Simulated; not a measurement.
# Dy2O2Br2, HSE06: a self-consistent calculation at fixed positions

Program: an electronic-structure code (development build), plane waves with its own PAW datasets. The cell is a known structure type with other elements put in, at an estimated volume. It was generated, and needn't be a real material.

## Input

Lengths are in Å, energies in eV and positions fractional. Keys for the starting density, mixing and convergence are left out.

```yaml
crystal:
  lattice:
    - [4.035401, 0.0, 0.0]
    - [0.0, 4.035401, 0.0]
    - [0.0, 0.0, 7.408702]
  atoms:
    - { symbol: Dy, position: [0.25, 0.25, 0.15763], spin: 5.0 }
    - { symbol: Dy, position: [0.75, 0.75, 0.84237], spin: -5.0 }
    - { symbol: O, position: [0.75, 0.25, 0.0] }
    - { symbol: O, position: [0.25, 0.75, 0.0] }
    - { symbol: Br, position: [0.25, 0.25, 0.64087] }
    - { symbol: Br, position: [0.75, 0.75, 0.35913] }
kpoints:
  mp_grid: { grid: [5, 5, 3], shift: [0, 0, 0] }
magnetization:
  spin_polarized: true
scf:
  occupations: { method: fermi_dirac, width: 0.0776 }
hamiltonian:
  pseudopotentials: { kind: paw }
  xc: hse06
basis:
  ecutwfc: 420
```

## Result

- Free energy: -27929.9518 eV per cell, -4654.9920 eV per atom (its zero depends on the PAW datasets)
- Energy extrapolated to zero smearing: -27929.9518 eV per cell
- Valence electrons: 66
- k-points at the start of the run: 12
- Spin: collinear
- Total spin moment of the cell: about 0.0 μB

Electrons near each atom are the smooth valence density's integral over a sphere (radii in Å: Dy 1.40, O 0.95, Br 1.40). The spheres may overlap, only waves up to 11 Å⁻¹ are summed, and the values aren't ionic charges. The spin moments are the program's own, from other spheres that don't overlap.

| Atom | Electrons | Spin moment, μB |
|---|---|---|
| Dy 1 | 17.61 | 4.95 |
| Dy 2 | 17.61 | -4.95 |
| O 3 | 5.73 | 0.00 |
| O 4 | 5.73 | 0.00 |
| Br 5 | 6.14 | 0.00 |
| Br 6 | 6.14 | 0.00 |

Long-wave Fourier components of the smooth valence density, as its integral over the cell times exp(-iG·r), in electrons:

| h k l | d, Å | Re | Im |
|---|---|---|---|
| 0 0 1 | 7.409 | 23.7 | 0.00 |
| 0 0 2 | 3.704 | -2.54 | 0.00 |
| 0 1 1 | 3.544 | -17.3 | 0.00 |
| 0 1 -1 | 3.544 | 17.3 | 0.00 |
| 1 0 1 | 3.544 | -17.3 | 0.00 |
| 1 0 -1 | 3.544 | 17.3 | 0.00 |
| 1 1 0 | 2.853 | -20.4 | 0.00 |
| 1 -1 0 | 2.853 | 20.4 | 0.00 |
| 0 1 2 | 2.729 | -26.0 | 0.00 |
| 0 1 -2 | 2.729 | 26.0 | 0.00 |
| 1 0 2 | 2.729 | -26.0 | 0.00 |
| 1 0 -2 | 2.729 | 26.0 | 0.00 |
| 1 1 1 | 2.663 | -1.28 | 0.00 |
| 1 1 -1 | 2.663 | -1.28 | 0.00 |

This state isn't known to be the ground state. A hybrid can settle in a wrong state on a partly filled d or f shell, so these values are doubtful.
